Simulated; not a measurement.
# ZrGa, HSE06: a self-consistent calculation at fixed positions

Program: an electronic-structure code (development build), plane waves with its own PAW datasets. The cell is a known structure type with other elements put in, at an estimated volume. It was generated, and needn't be a real material.

## Input

Lengths are in Å, energies in eV and positions fractional. Keys for the starting density, mixing and convergence are left out.

```yaml
crystal:
  lattice:
    - [0.0, 2.68332, 2.68332]
    - [2.68332, 0.0, 2.68332]
    - [2.68332, 2.68332, 0.0]
  atoms:
    - { symbol: Zr, position: [0.0, 0.0, 0.0] }
    - { symbol: Ga, position: [0.5, 0.5, 0.5] }
kpoints:
  mp_grid: { grid: [4, 4, 4], shift: [0, 0, 0] }
magnetization:
  spin_polarized: false
scf:
  occupations: { method: gaussian, width: 0.0558 }
hamiltonian:
  pseudopotentials: { kind: paw }
  xc: hse06
basis:
  ecutwfc: 420
```

## Result

The hybrid ran on the mesh above. Its free energy and density were then corrected to a 6×6×6 mesh, by adding the change that a PBE run showed between the two meshes.

- Free energy: -7970.0759 eV per cell, -3985.0380 eV per atom (its zero depends on the PAW datasets)
- Valence electrons: 25
- k-points at the start of the run: 8
- Spin: not polarised

Electrons near each atom are the smooth valence density's integral over a sphere (radii in Å: Zr 1.40, Ga 1.40). The spheres may overlap, only waves up to 11 Å⁻¹ are summed, and the values aren't ionic charges.

| Atom | Electrons |
|---|---|
| Zr 1 | 10.11 |
| Ga 2 | 12.50 |

Long-wave Fourier components of the smooth valence density, as its integral over the cell times exp(-iG·r), in electrons:

| h k l | d, Å | Re | Im |
|---|---|---|---|
| 0 0 1 | 3.098 | -3.20 | 0.00 |
| 0 1 0 | 3.098 | -3.20 | 0.00 |
| 1 0 0 | 3.098 | -3.20 | 0.00 |
| 1 1 1 | 3.098 | -3.20 | 0.00 |
| 0 1 1 | 2.683 | 13.5 | 0.00 |
| 1 0 1 | 2.683 | 13.5 | 0.00 |
| 1 1 0 | 2.683 | 13.5 | 0.00 |
| 0 1 -1 | 1.897 | 9.47 | 0.00 |
| 1 0 -1 | 1.897 | 9.47 | 0.00 |
| 1 1 2 | 1.897 | 9.47 | 0.00 |
| 1 2 1 | 1.897 | 9.47 | 0.00 |
| 1 -1 0 | 1.897 | 9.47 | 0.00 |
| 2 1 1 | 1.897 | 9.47 | 0.00 |
| 0 1 2 | 1.618 | -3.86 | 0.00 |

This state isn't known to be the ground state.
